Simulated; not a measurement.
# F5KNbCs2, a composed functional: a self-consistent calculation at fixed positions

Program: an electronic-structure code (development build), plane waves with its own PAW datasets. The cell is a crystal's, with a point defect. It was generated, and needn't be a real material.

## Input

Lengths are in Å, energies in eV and positions fractional. Keys for the starting density, mixing and convergence are left out.

```yaml
crystal:
  lattice:
    - [0.000277, 4.540947, 4.540897]
    - [4.541455, -9.5e-05, 4.54127]
    - [4.541505, 4.541369, -0.000145]
  atoms:
    - { symbol: F, position: [0.773491, 0.224482, 0.218349] }
    - { symbol: F, position: [0.235218, 0.783003, 0.208554] }
    - { symbol: F, position: [0.210387, 0.796953, 0.771771] }
    - { symbol: F, position: [0.217215, 0.2149, 0.780019] }
    - { symbol: F, position: [0.785058, 0.79028, 0.210234] }
    - { symbol: K, position: [0.502738, 0.494522, 0.500431] }
    - { symbol: Nb, position: [0.990648, 0.996335, 0.003145] }
    - { symbol: Cs, position: [0.256849, 0.245073, 0.251935] }
    - { symbol: Cs, position: [0.744313, 0.747741, 0.746615] }
kpoints:
  mp_grid: { grid: [4, 4, 4], shift: [0.0, 0.0, 0.0] }
magnetization:
  spin_polarized: false
scf:
  occupations: { method: fermi_dirac }
  lower_state_search: "off"
hamiltonian:
  pseudopotentials: { kind: paw }
  xc: { exchange: slater, correlation: vwn5 }
total_charge: -2
basis:
  ecutwfc: 420
```

## Result

- Free energy: -20909.0712 eV per cell, -2323.2301 eV per atom (its zero depends on the PAW datasets)
- Energy extrapolated to zero smearing: -20908.8857 eV per cell
- Valence electrons: 77
- k-points at the start of the run: 36
- Spin: not polarised

Electrons near each atom are the smooth valence density's integral over a sphere (radii in Å: F 0.96, K 1.40, Nb 1.40, Cs 1.40). The spheres may overlap, only waves up to 11 Å⁻¹ are summed, and the values aren't ionic charges.

| Atom | Electrons |
|---|---|
| F 1 | 6.74 |
| F 2 | 6.73 |
| F 3 | 6.75 |
| F 4 | 6.73 |
| F 5 | 6.79 |
| K 6 | 7.97 |
| Nb 7 | 12.24 |
| Cs 8 | 6.77 |
| Cs 9 | 6.77 |

Long-wave Fourier components of the smooth valence density, as its integral over the cell times exp(-iG·r), in electrons:

| h k l | d, Å | Re | Im |
|---|---|---|---|
| 0 0 1 | 5.244 | 9.61 | -5.99 |
| 0 1 0 | 5.244 | 10.6 | 5.77 |
| 1 1 1 | 5.244 | 10.2 | -5.56 |
| 1 0 0 | 5.243 | 8.55 | -5.35 |
| 0 1 1 | 4.541 | 13.1 | 0.90 |
| 1 0 1 | 4.541 | 24.5 | -0.54 |
| 1 1 0 | 4.541 | 13.4 | 0.01 |
| 0 1 -1 | 3.211 | 15.2 | 2.46 |
| 1 1 2 | 3.211 | 14.7 | -1.65 |
| 1 2 1 | 3.211 | 4.78 | 1.47 |
| 1 0 -1 | 3.211 | 4.32 | -0.32 |
| 1 -1 0 | 3.211 | 14.8 | -2.89 |
| 2 1 1 | 3.211 | 14.8 | 0.48 |
| 1 0 2 | 2.739 | 2.46 | 4.60 |

This state isn't known to be the ground state.
